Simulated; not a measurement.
# Au4TeSe7Na4, PBE: a self-consistent calculation at fixed positions

Program: an electronic-structure code (development build), plane waves with its own PAW datasets. The cell is a crystal's, with a point defect. It was generated, and needn't be a real material.

## Input

Lengths are in Å, energies in eV and positions fractional. Keys for the starting density, mixing and convergence are left out.

```yaml
crystal:
  lattice:
    - [7.011666, -0.006804, 0.074888]
    - [-0.00815, 8.31257, -0.116515]
    - [-1.702084, -0.088552, 6.593161]
  atoms:
    - { symbol: Au, position: [0.212222, 0.621887, 0.026925] }
    - { symbol: Au, position: [0.829401, 0.11908, 0.518322] }
    - { symbol: Au, position: [0.774946, 0.384116, 0.980092] }
    - { symbol: Au, position: [0.215874, 0.87697, 0.511661] }
    - { symbol: Te, position: [0.430596, 0.844435, 0.253557] }
    - { symbol: Se, position: [0.598888, 0.331092, 0.273743] }
    - { symbol: Se, position: [0.583577, 0.174046, 0.726234] }
    - { symbol: Se, position: [0.422344, 0.654921, 0.732269] }
    - { symbol: Na, position: [0.27627, 0.366588, 0.484808] }
    - { symbol: Na, position: [0.717873, 0.881525, 0.041261] }
    - { symbol: Na, position: [0.730121, 0.625815, 0.51738] }
    - { symbol: Na, position: [0.309507, 0.161484, 0.976346] }
    - { symbol: Se, position: [0.013431, 0.548052, 0.207921] }
    - { symbol: Se, position: [0.062456, 0.094102, 0.310488] }
    - { symbol: Se, position: [0.048851, 0.424811, 0.785182] }
    - { symbol: Se, position: [0.012947, 0.941932, 0.723357] }
kpoints:
  mp_grid: { grid: [3, 2, 3], shift: [0.0, 0.5, 0.0] }
magnetization:
  spin_polarized: false
scf:
  occupations: { method: cold, width: 0.0114 }
  lower_state_search: "off"
hamiltonian:
  pseudopotentials: { kind: paw }
  xc: pbe
total_charge: 1
basis:
  ecutwfc: 420
```

## Result

- Free energy: -103819.5617 eV per cell, -6488.7226 eV per atom (its zero depends on the PAW datasets)
- Energy extrapolated to zero smearing: -103819.5616 eV per cell
- Valence electrons: 239
- k-points at the start of the run: 9
- Spin: not polarised

Electrons near each atom are the smooth valence density's integral over a sphere (radii in Å: Au 1.40, Te 1.40, Se 1.40, Na 1.40). The spheres may overlap, only waves up to 11 Å⁻¹ are summed, and the values aren't ionic charges.

| Atom | Electrons |
|---|---|
| Au 1 | 18.15 |
| Au 2 | 18.05 |
| Au 3 | 17.86 |
| Au 4 | 18.06 |
| Te 5 | 14.20 |
| Se 6 | 14.88 |
| Se 7 | 14.98 |
| Se 8 | 14.87 |
| Na 9 | 8.33 |
| Na 10 | 8.23 |
| Na 11 | 8.24 |
| Na 12 | 8.27 |
| Se 13 | 15.41 |
| Se 14 | 15.12 |
| Se 15 | 15.03 |
| Se 16 | 15.36 |

Long-wave Fourier components of the smooth valence density, as its integral over the cell times exp(-iG·r), in electrons:

| h k l | d, Å | Re | Im |
|---|---|---|---|
| 0 1 0 | 8.310 | -3.19 | -8.27 |
| 1 0 0 | 6.808 | 17.7 | -10.4 |
| 0 0 1 | 6.609 | -7.65 | 3.15 |
| 1 0 -1 | 5.438 | 0.06 | 0.61 |
| 1 -1 0 | 5.289 | -36.9 | 3.02 |
| 1 1 0 | 5.244 | 39.2 | -4.61 |
| 0 1 -1 | 5.244 | -40.0 | 0.26 |
| 0 1 1 | 5.104 | -34.6 | 5.06 |
| 1 1 -1 | 4.584 | -15.2 | -0.73 |
| 1 -1 -1 | 4.518 | -15.6 | -4.56 |
| 1 0 1 | 4.259 | -4.16 | 2.30 |
| 0 2 0 | 4.155 | 9.35 | -0.12 |
| 1 -1 1 | 3.826 | -35.6 | 4.52 |
| 1 1 1 | 3.755 | -39.6 | 17.5 |

This state isn't known to be the ground state.
